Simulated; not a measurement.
# Sr2MoCdO6, PBE +U: a self-consistent calculation at fixed positions

Program: an electronic-structure code (development build), plane waves with its own PAW datasets. The cell is a known structure type with other elements put in, then strained and with its atoms displaced. It was generated, and needn't be a real material.

## Input

Lengths are in Å, energies in eV and positions fractional. Keys for the starting density, mixing and convergence are left out.

```yaml
crystal:
  lattice:
    - [-0.0327, 5.788402, -0.063171]
    - [5.646662, -0.0327, -0.021806]
    - [2.822452, 2.922669, -4.073964]
  atoms:
    - { symbol: Sr, position: [0.740402, 0.231966, 0.522365] }
    - { symbol: Sr, position: [0.24121, 0.743422, 0.512689] }
    - { symbol: Mo, position: [0.517505, 0.507868, 0.96633] }
    - { symbol: Cd, position: [0.994237, 0.995307, 0.996223] }
    - { symbol: O, position: [0.223523, 0.240384, 0.541626] }
    - { symbol: O, position: [0.773042, 0.770887, 0.474804] }
    - { symbol: O, position: [0.236856, 0.23553, 0.997484] }
    - { symbol: O, position: [0.249008, 0.728997, 0.01461] }
    - { symbol: O, position: [0.756904, 0.744378, 0.019495] }
    - { symbol: O, position: [0.75484, 0.220761, 0.01021] }
kpoints:
  mp_grid: { grid: [4, 4, 5], shift: [0.5, 0.5, 0.0] }
magnetization:
  spin_polarized: true
scf:
  occupations: { method: fermi_dirac, width: 0.1314 }
hamiltonian:
  pseudopotentials: { kind: paw }
  xc: pbe
  hubbard:
    projectors: all-electron-ortho-atomic
    sites:
      - { species: Mo, l: d, u_eff: 3.95 }
      - { species: O, l: p, u_eff: 0.0 }
    v: [{ species: [Mo, O], l: [d, p], v: 1.54, r_cut: 2.379 }]
basis:
  ecutwfc: 420
```

## Result

- Free energy: -23702.3450 eV per cell, -2370.2345 eV per atom (its zero depends on the PAW datasets)
- Energy extrapolated to zero smearing: -23702.3157 eV per cell
- Valence electrons: 90
- k-points at the start of the run: 40
- Spin: collinear, with every site's spin moment under 0.01 μB

Electrons near each atom are the smooth valence density's integral over a sphere (radii in Å: Sr 1.40, Mo 1.40, Cd 1.40, O 0.95). The spheres may overlap, only waves up to 11 Å⁻¹ are summed, and the values aren't ionic charges.

| Atom | Electrons |
|---|---|
| Sr 1 | 8.00 |
| Sr 2 | 8.00 |
| Mo 3 | 12.66 |
| Cd 4 | 20.50 |
| O 5 | 5.72 |
| O 6 | 5.72 |
| O 7 | 5.68 |
| O 8 | 5.66 |
| O 9 | 5.71 |
| O 10 | 5.70 |

Long-wave Fourier components of the smooth valence density, as its integral over the cell times exp(-iG·r), in electrons:

| h k l | d, Å | Re | Im |
|---|---|---|---|
| 1 0 1 | 4.751 | 7.88 | 0.02 |
| 1 0 0 | 4.653 | 8.74 | 1.68 |
| 0 1 1 | 4.642 | 8.92 | -0.74 |
| 0 1 0 | 4.608 | 8.27 | 0.95 |
| 1 -1 0 | 4.065 | 23.5 | 1.55 |
| 0 0 1 | 4.031 | 23.3 | 2.89 |
| 1 1 1 | 4.018 | 23.3 | 1.19 |
| 2 0 1 | 2.893 | 20.5 | 2.00 |
| 1 -1 1 | 2.876 | 20.3 | 1.68 |
| 1 1 2 | 2.876 | 20.3 | 3.84 |
| 1 -1 -1 | 2.848 | 20.1 | -1.32 |
| 0 2 1 | 2.823 | 20.0 | -1.48 |
| 1 1 0 | 2.816 | 19.8 | 1.64 |
| 2 -1 1 | 2.475 | 6.94 | 0.42 |

This state isn't known to be the ground state.
